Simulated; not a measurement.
# In2Li2O4, BLYP: a self-consistent calculation at fixed positions

Program: an electronic-structure code (development build), plane waves with its own PAW datasets. The cell is strained, with displaced atoms. It was generated, and needn't be a real material.

## Input

Lengths are in Å, energies in eV and positions fractional. Keys for the starting density, mixing and convergence are left out.

```yaml
crystal:
  lattice:
    - [0.001203, 4.357371, -0.013224]
    - [4.353614, 0.001203, 0.00249]
    - [2.17475, 2.193406, -4.647237]
  atoms:
    - { symbol: In, position: [0.013106, 0.998612, 0.995035] }
    - { symbol: In, position: [0.714009, 0.248304, 0.506287] }
    - { symbol: Li, position: [0.514855, 0.519185, 0.941327] }
    - { symbol: Li, position: [0.244766, 0.784449, 0.507735] }
    - { symbol: O, position: [0.284485, 0.274084, 0.48827] }
    - { symbol: O, position: [0.003058, 0.524697, 0.008185] }
    - { symbol: O, position: [0.525287, 0.036184, 0.976733] }
    - { symbol: O, position: [0.75545, 0.741802, 0.516984] }
kpoints:
  mp_grid: { grid: [5, 5, 4], shift: [0.5, 0.5, 0.0] }
magnetization:
  spin_polarized: false
scf:
  occupations: { method: fermi_dirac }
  lower_state_search: "off"
hamiltonian:
  pseudopotentials: { kind: paw }
  xc: blyp
basis:
  ecutwfc: 420
```

## Result

- Free energy: -13917.9709 eV per cell, -1739.7464 eV per atom (its zero depends on the PAW datasets)
- Energy extrapolated to zero smearing: -13917.9709 eV per cell
- Valence electrons: 56
- k-points at the start of the run: 51
- Spin: not polarised

Electrons near each atom are the smooth valence density's integral over a sphere (radii in Å: In 1.40, Li 1.40, O 0.95). The spheres may overlap, only waves up to 11 Å⁻¹ are summed, and the values aren't ionic charges.

| Atom | Electrons |
|---|---|
| In 1 | 11.59 |
| In 2 | 11.81 |
| Li 3 | 3.30 |
| Li 4 | 3.03 |
| O 5 | 5.72 |
| O 6 | 5.69 |
| O 7 | 5.69 |
| O 8 | 5.68 |

Long-wave Fourier components of the smooth valence density, as the integral over the cell of the density times exp(-iG·r), in electrons:

| h k l | d, Å | Re | Im |
|---|---|---|---|
| 0 0 1 | 4.642 | -0.19 | 2.34 |
| 1 0 1 | 3.954 | 8.69 | -8.14 |
| 0 1 0 | 3.943 | 6.33 | -6.96 |
| 0 1 1 | 3.940 | 6.86 | 7.47 |
| 1 0 0 | 3.935 | 4.03 | 6.98 |
| 1 1 1 | 3.081 | 0.23 | -0.73 |
| 1 -1 0 | 3.079 | 0.25 | -4.41 |
| 1 -1 1 | 2.572 | 0.23 | 1.31 |
| 1 1 2 | 2.571 | 0.30 | 4.52 |
| 1 1 0 | 2.563 | 0.68 | 3.98 |
| 1 -1 -1 | 2.560 | 0.01 | 0.80 |
| 1 0 2 | 2.530 | 4.67 | 2.33 |
| 0 1 -1 | 2.524 | 5.49 | 4.27 |
| 0 1 2 | 2.521 | 5.83 | -4.07 |

This state isn't known to be the ground state.
